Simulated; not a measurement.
# Ti2Si4, r2SCAN +U: a self-consistent calculation at fixed positions

Program: an electronic-structure code (development build), plane waves with its own PAW datasets. The cell is a known structure type with other elements put in, at an estimated volume. It was generated, and needn't be a real material.

## Input

Lengths are in Å, energies in eV and positions fractional. Keys for the starting density, mixing and convergence are left out.

```yaml
crystal:
  lattice:
    - [0.0, 2.816944, 2.816944]
    - [2.816944, 0.0, 2.816944]
    - [5.633888, 5.633888, 0.0]
  atoms:
    - { symbol: Ti, position: [0.0, 0.0, 0.0] }
    - { symbol: Ti, position: [0.0, 0.0, 0.5] }
    - { symbol: Si, position: [0.25, 0.25, 0.125] }
    - { symbol: Si, position: [0.25, 0.25, 0.625] }
    - { symbol: Si, position: [0.75, 0.75, 0.375] }
    - { symbol: Si, position: [0.75, 0.75, 0.875] }
kpoints:
  mp_grid: { grid: [6, 6, 3], shift: [0.0, 0.0, 0.0] }
magnetization:
  spin_polarized: true
  magnetic_field: 29.85
scf:
  occupations: { method: fermi_dirac }
hamiltonian:
  pseudopotentials: { kind: paw }
  xc: r2scan
  hubbard:
    projectors: all-electron-ortho-atomic
    sites: [{ species: Ti, l: d, u_eff: 3.94 }]
basis:
  ecutwfc: 500
```

## Result

- Free energy: -7555.7353 eV per cell, -1259.2892 eV per atom (its zero depends on the PAW datasets)
- Energy extrapolated to zero smearing: -7555.7089 eV per cell
- Valence electrons: 40
- k-points at the start of the run: 56 (the crystal's symmetry wasn't imposed)
- Spin: collinear
- Total spin moment of the cell: about 2.7 μB

Electrons near each atom are the smooth valence density's integral over a sphere (radii in Å: Ti 1.40, Si 1.40). The spheres may overlap, only waves up to 11 Å⁻¹ are summed, and the values aren't ionic charges. The spin moments are the program's own, from other spheres that don't overlap.

| Atom | Electrons | Spin moment, μB |
|---|---|---|
| Ti 1 | 11.64 | 1.06 |
| Ti 2 | 11.64 | 1.06 |
| Si 3 | 3.69 | 0.02 |
| Si 4 | 3.69 | 0.02 |
| Si 5 | 3.69 | 0.02 |
| Si 6 | 3.69 | 0.02 |

Long-wave Fourier components of the smooth valence density, as its integral over the cell times exp(-iG·r), in electrons:

| h k l | d, Å | Re | Im |
|---|---|---|---|
| 0 0 2 | 3.253 | 15.6 | 0.00 |
| 0 1 0 | 3.253 | 15.6 | 0.00 |
| 1 1 2 | 3.253 | 15.6 | 0.00 |
| 1 0 0 | 3.253 | 15.6 | 0.00 |
| 0 1 2 | 2.817 | 10.4 | 0.00 |
| 1 0 2 | 2.817 | 10.4 | 0.00 |
| 1 1 0 | 2.817 | 10.4 | 0.00 |
| 0 1 -2 | 1.992 | 9.64 | 0.00 |
| 1 0 -2 | 1.992 | 9.64 | 0.00 |
| 1 1 4 | 1.992 | 9.64 | 0.00 |
| 1 2 2 | 1.992 | 9.64 | 0.00 |
| 1 -1 0 | 1.992 | 9.64 | 0.00 |
| 2 1 2 | 1.992 | 9.64 | 0.00 |
| 0 2 2 | 1.699 | 7.48 | 0.00 |

This state isn't known to be the ground state.
